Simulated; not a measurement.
# OsNi, r2SCAN: a self-consistent calculation at fixed positions

Program: an electronic-structure code (development build), plane waves with its own PAW datasets. The cell is a known structure type with other elements put in, then strained and with its atoms displaced. It was generated, and needn't be a real material.

## Input

Lengths are in Å, energies in eV and positions fractional. Keys for the starting density, mixing and convergence are left out.

```yaml
crystal:
  lattice:
    - [2.934883, 0.00129, 5.0e-06]
    - [0.00129, 2.932553, 0.002454]
    - [5.0e-06, 0.002454, 2.93108]
  atoms:
    - { symbol: Os, position: [0.003758, 0.996608, 0.001662] }
    - { symbol: Ni, position: [0.500772, 0.426972, 0.507935] }
kpoints:
  mp_grid: { grid: [6, 6, 6], shift: [0.0, 0.0, 0.0] }
magnetization:
  spin_polarized: false
scf:
  occupations: { method: fermi_dirac }
  lower_state_search: "off"
hamiltonian:
  pseudopotentials: { kind: paw }
  xc: r2scan
basis:
  ecutwfc: 500
```

## Result

- Free energy: -17242.0927 eV per cell, -8621.0464 eV per atom (its zero depends on the PAW datasets)
- Energy extrapolated to zero smearing: -17242.0692 eV per cell
- Valence electrons: 34
- k-points at the start of the run: 112
- Spin: not polarised

Electrons near each atom are the smooth valence density's integral over a sphere (radii in Å: Os 1.40, Ni 1.38). The spheres may overlap, only waves up to 11 Å⁻¹ are summed, and the values aren't ionic charges.

| Atom | Electrons |
|---|---|
| Os 1 | 15.01 |
| Ni 2 | 18.32 |

Long-wave Fourier components of the smooth valence density, as its integral over the cell times exp(-iG·r), in electrons:

| h k l | d, Å | Re | Im |
|---|---|---|---|
| 1 0 0 | 2.935 | -4.62 | -0.14 |
| 0 1 0 | 2.933 | -3.23 | -5.81 |
| 0 0 1 | 2.931 | -4.61 | 0.58 |
| 1 1 0 | 2.075 | 15.1 | 4.72 |
| 0 1 1 | 2.075 | 15.3 | 4.35 |
| 1 0 1 | 2.074 | 16.2 | -0.77 |
| 1 0 -1 | 2.074 | 16.2 | 0.41 |
| 1 -1 0 | 2.074 | 15.0 | -5.07 |
| 0 1 -1 | 2.071 | 14.8 | 5.42 |
| 1 1 1 | 1.695 | -4.66 | -3.57 |
| 1 -1 -1 | 1.694 | -4.62 | 3.47 |
| 1 1 -1 | 1.693 | -4.26 | -4.28 |
| 1 -1 1 | 1.692 | -4.23 | 4.19 |
| 2 0 0 | 1.467 | 10.0 | -0.19 |

This state isn't known to be the ground state.
